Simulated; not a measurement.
# HoGa2F6, revPBE: a self-consistent calculation at fixed positions

Program: an electronic-structure code (development build), plane waves with its own PAW datasets. The cell is a known structure type with other elements put in, at an estimated volume. It was generated, and needn't be a real material.

## Input

Lengths are in Å, energies in eV and positions fractional. Keys for the starting density, mixing and convergence are left out.

```yaml
crystal:
  lattice:
    - [2.63876176, 4.57046586, 0.0]
    - [-2.63876176, 4.57046586, 0.0]
    - [0.0, 0.0, 4.92754862]
  atoms:
    - { symbol: Ho, position: [0.0, 0.0, 0.0] }
    - { symbol: Ga, position: [0.3333, 0.3334, 0.5] }
    - { symbol: Ga, position: [0.6667, 0.6666, 0.5] }
    - { symbol: F, position: [0.0, 0.3278, 0.2554] }
    - { symbol: F, position: [0.6722, 0.0, 0.2554] }
    - { symbol: F, position: [0.3278, 0.6722, 0.2554] }
    - { symbol: F, position: [0.6722, 0.3278, 0.7446] }
    - { symbol: F, position: [0.3278, 0.0, 0.7446] }
    - { symbol: F, position: [0.0, 0.6722, 0.7446] }
kpoints:
  mp_grid: { grid: [4, 4, 4], shift: [0.0, 0.0, 0.5] }
magnetization:
  spin_polarized: false
scf:
  occupations: { method: fermi_dirac }
  lower_state_search: "off"
hamiltonian:
  pseudopotentials: { kind: paw }
  xc: revpbe
basis:
  ecutwfc: 420
```

## Result

- Free energy: -23763.2574 eV per cell, -2640.3619 eV per atom (its zero depends on the PAW datasets)
- Energy extrapolated to zero smearing: -23762.8751 eV per cell
- Valence electrons: 89
- k-points at the start of the run: 20
- Spin: not polarised

Electrons near each atom are the smooth valence density's integral over a sphere (radii in Å: Ho 1.40, Ga 1.40, F 0.96). The spheres may overlap, only waves up to 11 Å⁻¹ are summed, and the values aren't ionic charges.

| Atom | Electrons |
|---|---|
| Ho 1 | 19.30 |
| Ga 2 | 12.00 |
| Ga 3 | 12.00 |
| F 4 | 6.76 |
| F 5 | 6.76 |
| F 6 | 6.76 |
| F 7 | 6.76 |
| F 8 | 6.76 |
| F 9 | 6.76 |

Long-wave Fourier components of the smooth valence density, as its integral over the cell times exp(-iG·r), in electrons:

| h k l | d, Å | Re | Im |
|---|---|---|---|
| 0 0 1 | 4.928 | -5.92 | 0.00 |
| 0 1 0 | 4.571 | 6.89 | 0.00 |
| 1 1 0 | 4.571 | 6.89 | 0.00 |
| 1 0 0 | 4.571 | 6.89 | 0.00 |
| 0 1 1 | 3.351 | 24.1 | 0.00 |
| 0 1 -1 | 3.351 | 24.1 | 0.00 |
| 1 0 1 | 3.351 | 24.1 | 0.00 |
| 1 0 -1 | 3.351 | 24.1 | 0.00 |
| 1 1 1 | 3.351 | 24.1 | 0.00 |
| 1 1 -1 | 3.351 | 24.1 | 0.00 |
| 1 2 0 | 2.639 | 14.0 | 0.00 |
| 1 -1 0 | 2.639 | 14.0 | 0.00 |
| 2 1 0 | 2.639 | 14.0 | 0.00 |
| 0 0 2 | 2.464 | -0.99 | 0.00 |

This state isn't known to be the ground state.
